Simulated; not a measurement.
# Ta2O5, a composed functional: a self-consistent calculation at fixed positions

Program: an electronic-structure code (development build), plane waves with its own PAW datasets. The cell is strained, with displaced atoms. It was generated, and needn't be a real material.

## Input

Lengths are in Å, energies in eV and positions fractional. Keys for the starting density, mixing and convergence are left out.

```yaml
crystal:
  lattice:
    - [2.62117218, 2.29462043, -0.01942991]
    - [2.6719326, -2.35106387, 0.03567083]
    - [1.83469556, 0.04545344, -5.68819572]
  atoms:
    - { symbol: Ta, position: [0.21098489, 0.20705116, 0.73599537] }
    - { symbol: Ta, position: [0.80529557, 0.78916814, 0.2596244] }
    - { symbol: O, position: [0.36163386, 0.03622345, 0.05114434] }
    - { symbol: O, position: [0.92523431, 0.63259805, 0.92553785] }
    - { symbol: O, position: [0.7958384, 0.39105884, 0.67854344] }
    - { symbol: O, position: [0.5981385, 0.23557815, 0.31937359] }
    - { symbol: O, position: [0.1775376, 0.81787782, 0.49811856] }
kpoints:
  mp_grid: { grid: [4, 4, 2], shift: [0, 0, 0] }
magnetization:
  spin_polarized: false
scf:
  occupations: { method: fermi_dirac, width: 0.0341 }
hamiltonian:
  pseudopotentials: { kind: paw }
  xc: { preset: r2scan0, exx: 0.288 }
total_charge: -1
basis:
  ecutwfc: 500
```

## Result

The hybrid ran on the mesh above. Its free energy and density were then corrected to a 5×5×3 mesh, by adding the change that an r2SCAN run showed between the two meshes.

- Free energy: -22703.9521 eV per cell, -3243.4217 eV per atom (its zero depends on the PAW datasets)
- Valence electrons: 57
- k-points at the start of the run: 20
- Spin: not polarised

Electrons near each atom are the smooth valence density's integral over a sphere (radii in Å: Ta 1.40, O 0.95). The spheres may overlap, only waves up to 11 Å⁻¹ are summed, and the values aren't ionic charges.

| Atom | Electrons |
|---|---|
| Ta 1 | 12.54 |
| Ta 2 | 11.92 |
| O 3 | 5.87 |
| O 4 | 5.85 |
| O 5 | 6.25 |
| O 6 | 6.05 |
| O 7 | 5.88 |

Long-wave Fourier components of the smooth valence density, as its integral over the cell times exp(-iG·r), in electrons:

| h k l | d, Å | Re | Im |
|---|---|---|---|
| 0 0 1 | 5.693 | -1.45 | 0.63 |
| 0 1 0 | 3.464 | 4.02 | -1.00 |
| 1 0 0 | 3.369 | 5.04 | 1.38 |
| 0 1 1 | 3.249 | 10.7 | -5.25 |
| 1 0 1 | 3.228 | 8.99 | 6.76 |
| 0 0 2 | 2.846 | -6.84 | 0.62 |
| 0 1 -1 | 2.735 | -7.37 | 7.08 |
| 1 0 -1 | 2.655 | -7.71 | -6.42 |
| 1 1 1 | 2.619 | -0.72 | -2.37 |
| 1 1 0 | 2.521 | -8.02 | -0.76 |
| 1 0 2 | 2.458 | -3.12 | -7.67 |
| 0 1 2 | 2.441 | -1.19 | 6.83 |
| 1 -1 0 | 2.322 | -1.35 | -15.2 |
| 1 1 2 | 2.259 | -3.34 | -1.48 |

This state isn't known to be the ground state.
